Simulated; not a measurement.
# Mn2I4, r2SCAN: a self-consistent calculation at fixed positions

Program: an electronic-structure code (development build), plane waves with its own PAW datasets. The cell is disordered. It was generated, and needn't be a real material.

## Input

Lengths are in Å, energies in eV and positions fractional. Keys for the starting density, mixing and convergence are left out.

```yaml
crystal:
  lattice:
    - [5.149018, -0.350901, 0.367521]
    - [-0.416105, 6.994827, 0.293707]
    - [-0.961437, 0.492484, 6.450073]
  atoms:
    - { symbol: Mn, position: [0.012816, 0.438352, 0.230805] }
    - { symbol: Mn, position: [0.726438, 0.705737, 0.816209] }
    - { symbol: I, position: [0.457892, 0.180505, 0.070985] }
    - { symbol: I, position: [0.383081, 0.054915, 0.581098] }
    - { symbol: I, position: [0.950472, 0.299956, 0.744167] }
    - { symbol: I, position: [0.567339, 0.733773, 0.299016] }
kpoints:
  mp_grid: { grid: [4, 3, 3], shift: [0.5, 0.0, 0.5] }
magnetization:
  spin_polarized: false
scf:
  occupations: { method: fermi_dirac, width: 0.0359 }
  lower_state_search: "off"
hamiltonian:
  pseudopotentials: { kind: paw }
  xc: r2scan
basis:
  ecutwfc: 500
```

## Result

- Free energy: -37909.0798 eV per cell, -6318.1800 eV per atom (its zero depends on the PAW datasets)
- Energy extrapolated to zero smearing: -37909.0485 eV per cell
- Valence electrons: 98
- k-points at the start of the run: 18
- Spin: not polarised

Electrons near each atom are the smooth valence density's integral over a sphere (radii in Å: Mn 1.40, I 1.40). The spheres may overlap, only waves up to 11 Å⁻¹ are summed, and the values aren't ionic charges.

| Atom | Electrons |
|---|---|
| Mn 1 | 13.60 |
| Mn 2 | 13.60 |
| I 3 | 15.01 |
| I 4 | 15.02 |
| I 5 | 15.01 |
| I 6 | 15.00 |

Long-wave Fourier components of the smooth valence density, as its integral over the cell times exp(-iG·r), in electrons:

| h k l | d, Å | Re | Im |
|---|---|---|---|
| 0 1 0 | 6.912 | -2.00 | -10.3 |
| 0 0 1 | 6.474 | 2.43 | 0.41 |
| 1 0 0 | 5.123 | -12.3 | 8.69 |
| 0 1 1 | 5.026 | -1.24 | 2.89 |
| 0 1 -1 | 4.473 | -14.5 | -15.2 |
| 1 -1 0 | 4.362 | -8.27 | 1.33 |
| 1 0 -1 | 4.155 | 8.95 | -2.79 |
| 1 1 0 | 3.907 | -44.9 | -27.5 |
| 1 0 1 | 3.893 | -6.90 | 16.9 |
| 1 -1 -1 | 3.858 | -1.85 | -11.0 |
| 0 2 0 | 3.456 | -20.1 | -9.53 |
| 1 -1 1 | 3.417 | 11.1 | 1.49 |
| 1 1 1 | 3.367 | 5.82 | 15.1 |
| 1 1 -1 | 3.323 | -9.43 | 9.98 |

This state isn't known to be the ground state.
